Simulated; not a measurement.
# V2Cl2O2, HSE06: a self-consistent calculation at fixed positions

Program: an electronic-structure code (development build), plane waves with its own PAW datasets. The cell is strained, with displaced atoms. It was generated, and needn't be a real material.

## Input

Lengths are in Å, energies in eV and positions fractional. Keys for the starting density, mixing and convergence are left out.

```yaml
crystal:
  lattice:
    - [3.74086, 0.010916, -0.025321]
    - [0.00953, 3.262715, -0.01058]
    - [-0.052987, -0.025361, 7.836318]
  atoms:
    - { symbol: V, position: [0.015173, 0.502502, 0.134585], spin: 2.0 }
    - { symbol: V, position: [0.483257, 0.011027, 0.902905], spin: -2.0 }
    - { symbol: Cl, position: [0.01756, 0.007256, 0.348803], spin: 0.0 }
    - { symbol: Cl, position: [0.44678, 0.479157, 0.676527], spin: 0.0 }
    - { symbol: O, position: [0.016504, 0.982059, 0.956403], spin: 0.0 }
    - { symbol: O, position: [0.526961, 0.493908, 0.042425], spin: 0.0 }
kpoints:
  mp_grid: { grid: [5, 6, 3], shift: [0, 0, 0] }
magnetization:
  spin_polarized: true
scf:
  occupations: { method: cold, width: 0.0737 }
hamiltonian:
  pseudopotentials: { kind: paw }
  xc: hse06
total_charge: -2
basis:
  ecutwfc: 420
```

## Result

- Free energy: -9106.8183 eV per cell, -1517.8031 eV per atom (its zero depends on the PAW datasets)
- Energy extrapolated to zero smearing: -9106.8183 eV per cell
- Valence electrons: 54
- k-points at the start of the run: 46
- Spin: collinear
- Total spin moment of the cell: about 0.0 μB

Electrons near each atom are the smooth valence density's integral over a sphere (radii in Å: V 1.40, Cl 1.28, O 0.95). The spheres may overlap, only waves up to 11 Å⁻¹ are summed, and the values aren't ionic charges. The spin moments are the program's own, from other spheres that don't overlap.

| Atom | Electrons | Spin moment, μB |
|---|---|---|
| V 1 | 12.85 | 2.01 |
| V 2 | 13.47 | -1.85 |
| Cl 3 | 6.50 | 0.03 |
| Cl 4 | 6.48 | -0.03 |
| O 5 | 5.93 | -0.04 |
| O 6 | 5.94 | 0.01 |

Long-wave Fourier components of the smooth valence density, as its integral over the cell times exp(-iG·r), in electrons:

| h k l | d, Å | Re | Im |
|---|---|---|---|
| 0 0 1 | 7.836 | 22.6 | -1.49 |
| 0 0 2 | 3.918 | 6.68 | 0.23 |
| 1 0 0 | 3.741 | 0.26 | -3.58 |
| 1 0 -1 | 3.393 | -3.11 | 16.1 |
| 1 0 1 | 3.358 | -0.92 | -16.3 |
| 0 1 0 | 3.263 | 0.03 | -0.84 |
| 0 1 -1 | 3.019 | 0.29 | -7.34 |
| 0 1 1 | 3.005 | 1.38 | 7.81 |
| 1 0 -2 | 2.724 | -3.04 | 6.31 |
| 1 0 2 | 2.687 | -2.74 | -4.82 |
| 0 0 3 | 2.612 | 2.98 | 1.79 |
| 0 1 -2 | 2.515 | 3.99 | -22.7 |
| 0 1 2 | 2.499 | 4.21 | 23.2 |
| 1 1 0 | 2.466 | -1.89 | 0.82 |

This state isn't known to be the ground state. A hybrid can settle in a wrong state on a partly filled d or f shell, so these values are doubtful.
